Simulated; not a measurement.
# Au4Rb4I12, r2SCAN: a self-consistent calculation at fixed positions

Program: an electronic-structure code (development build), plane waves with its own PAW datasets. The cell is a crystal's, with a point defect. It was generated, and needn't be a real material. It carries a charge of -2 e.

## Input

Lengths are in Å, energies in eV and positions fractional. Keys for the starting density, mixing and convergence are left out.

```yaml
crystal:
  lattice:
    - [-5.582219, 4.130809, 6.12609]
    - [3.670382, -4.03324, 6.200695]
    - [8.961371, 7.843705, 0.156843]
  atoms:
    - { symbol: Au, position: [0.000359, 0.006792, 0.012375] }
    - { symbol: Au, position: [0.489393, 0.493827, 0.491435] }
    - { symbol: Au, position: [0.01469, 0.009785, 0.501275] }
    - { symbol: Au, position: [0.49917, 0.490241, 0.996115] }
    - { symbol: Rb, position: [0.501841, 0.990173, 0.237021] }
    - { symbol: I, position: [0.995408, 0.490504, 0.753168] }
    - { symbol: Rb, position: [0.02433, 0.524197, 0.241584] }
    - { symbol: Rb, position: [0.521899, 0.986082, 0.74076] }
    - { symbol: I, position: [0.055432, 0.001064, 0.229069] }
    - { symbol: I, position: [0.534213, 0.524983, 0.715091] }
    - { symbol: I, position: [0.184506, 0.745743, 0.020827] }
    - { symbol: I, position: [0.714093, 0.235734, 0.503697] }
    - { symbol: I, position: [0.463902, 0.452721, 0.267479] }
    - { symbol: I, position: [0.959777, 0.965131, 0.778116] }
    - { symbol: I, position: [0.282689, 0.765312, 0.497619] }
    - { symbol: Rb, position: [0.794753, 0.263358, 0.985569] }
    - { symbol: I, position: [0.205288, 0.24707, 0.520466] }
    - { symbol: I, position: [0.688076, 0.752706, 0.033175] }
    - { symbol: I, position: [0.319783, 0.247634, 0.966691] }
    - { symbol: I, position: [0.803533, 0.73728, 0.46827] }
kpoints:
  mp_grid: { grid: [2, 2, 2], shift: [0.5, 0.5, 0.0] }
magnetization:
  spin_polarized: false
scf:
  occupations: { method: fermi_dirac, width: 0.0426 }
  lower_state_search: "off"
hamiltonian:
  pseudopotentials: { kind: paw }
  xc: r2scan
total_charge: -2
basis:
  ecutwfc: 500
```

## Result

- Free energy: -156104.2705 eV per cell, -7805.2135 eV per atom (its zero depends on the PAW datasets)
- Energy extrapolated to zero smearing: -156104.2331 eV per cell
- Valence electrons: 318
- k-points at the start of the run: 4
- Spin: not polarised

Electrons near each atom are the smooth valence density's integral over a sphere (radii in Å: Au 1.40, Rb 1.40, I 1.40). The spheres may overlap, only waves up to 11 Å⁻¹ are summed, and the values aren't ionic charges.

| Atom | Electrons |
|---|---|
| Au 1 | 17.95 |
| Au 2 | 17.78 |
| Au 3 | 17.70 |
| Au 4 | 17.78 |
| Rb 5 | 7.44 |
| I 6 | 15.06 |
| Rb 7 | 7.44 |
| Rb 8 | 7.44 |
| I 9 | 15.16 |
| I 10 | 15.12 |
| I 11 | 15.15 |
| I 12 | 15.06 |
| I 13 | 15.13 |
| I 14 | 15.07 |
| I 15 | 15.07 |
| Rb 16 | 7.51 |
| I 17 | 15.11 |
| I 18 | 15.10 |
| I 19 | 15.11 |
| I 20 | 15.06 |

Long-wave Fourier components of the smooth valence density, as the integral over the cell of the density times exp(-iG·r), in electrons:

| h k l | d, Å | Re | Im |
|---|---|---|---|
| 0 0 1 | 11.770 | -8.00 | 3.69 |
| 1 0 0 | 9.153 | 6.13 | -11.3 |
| 0 1 0 | 8.255 | -6.20 | 7.04 |
| 1 0 -1 | 7.822 | 14.3 | -11.0 |
| 0 1 1 | 6.838 | 12.7 | -0.68 |
| 1 0 1 | 6.747 | -7.28 | 2.90 |
| 0 1 -1 | 6.681 | 0.15 | 17.9 |
| 1 1 0 | 6.175 | 77.2 | 8.10 |
| 1 -1 0 | 6.086 | 93.9 | -11.4 |
| 0 0 2 | 5.885 | 79.8 | -4.78 |
| 1 -1 -1 | 5.689 | 13.3 | 5.95 |
| 1 1 -1 | 5.667 | -10.9 | 16.5 |
| 1 0 -2 | 5.331 | -6.42 | -8.42 |
| 1 1 1 | 5.289 | -4.03 | -2.86 |

This state isn't known to be the ground state.
